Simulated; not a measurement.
# AgZr3, PBE: a self-consistent calculation at fixed positions

Program: an electronic-structure code (development build), plane waves with its own PAW datasets. The cell matches entry 1509571 of the Crystallography Open Database, at 1.030 times its volume per atom.

## Input

Lengths are in Å, energies in eV and positions fractional. Keys for the starting density, mixing and convergence are left out.

```yaml
crystal:
  lattice:
    - [4.611611, 0.0, 0.0]
    - [0.0, 4.611611, 0.0]
    - [0.0, 0.0, 4.025817]
  atoms:
    - { symbol: Ag, position: [0.0, 0.0, 0.0] }
    - { symbol: Zr, position: [0.5, 0.5, 0.0] }
    - { symbol: Zr, position: [0.0, 0.5, 0.5] }
    - { symbol: Zr, position: [0.5, 0.0, 0.5] }
kpoints:
  mp_grid: { grid: [4, 4, 5], shift: [0.5, 0.5, 0.0] }
magnetization:
  spin_polarized: false
scf:
  occupations: { method: fermi_dirac }
  lower_state_search: "off"
hamiltonian:
  pseudopotentials: { kind: paw }
  xc: pbe
basis:
  ecutwfc: 420
```

## Result

- Free energy: -20141.9998 eV per cell, -5035.4999 eV per atom (its zero depends on the PAW datasets)
- Energy extrapolated to zero smearing: -20141.9012 eV per cell
- Valence electrons: 55
- k-points at the start of the run: 9
- Spin: not polarised

Electrons near each atom are the smooth valence density's integral over a sphere (radii in Å: Ag 1.40, Zr 1.40). The spheres may overlap, only waves up to 11 Å⁻¹ are summed, and the values aren't ionic charges.

| Atom | Electrons |
|---|---|
| Ag 1 | 18.19 |
| Zr 2 | 10.15 |
| Zr 3 | 10.06 |
| Zr 4 | 10.06 |

Long-wave Fourier components of the smooth valence density, as its integral over the cell times exp(-iG·r), in electrons:

| h k l | d, Å | Re | Im |
|---|---|---|---|
| 0 1 0 | 4.612 | 7.13 | 0.00 |
| 1 0 0 | 4.612 | 7.13 | 0.00 |
| 0 0 1 | 4.026 | 7.12 | 0.00 |
| 1 1 0 | 3.261 | 6.96 | 0.00 |
| 1 -1 0 | 3.261 | 6.96 | 0.00 |
| 0 1 1 | 3.033 | 6.78 | 0.00 |
| 0 1 -1 | 3.033 | 6.78 | 0.00 |
| 1 0 1 | 3.033 | 6.78 | 0.00 |
| 1 0 -1 | 3.033 | 6.78 | 0.00 |
| 1 1 1 | 2.534 | 25.0 | 0.00 |
| 1 1 -1 | 2.534 | 25.0 | 0.00 |
| 1 -1 1 | 2.534 | 25.0 | 0.00 |
| 1 -1 -1 | 2.534 | 25.0 | 0.00 |
| 0 2 0 | 2.306 | 22.2 | 0.00 |

This state isn't known to be the ground state.
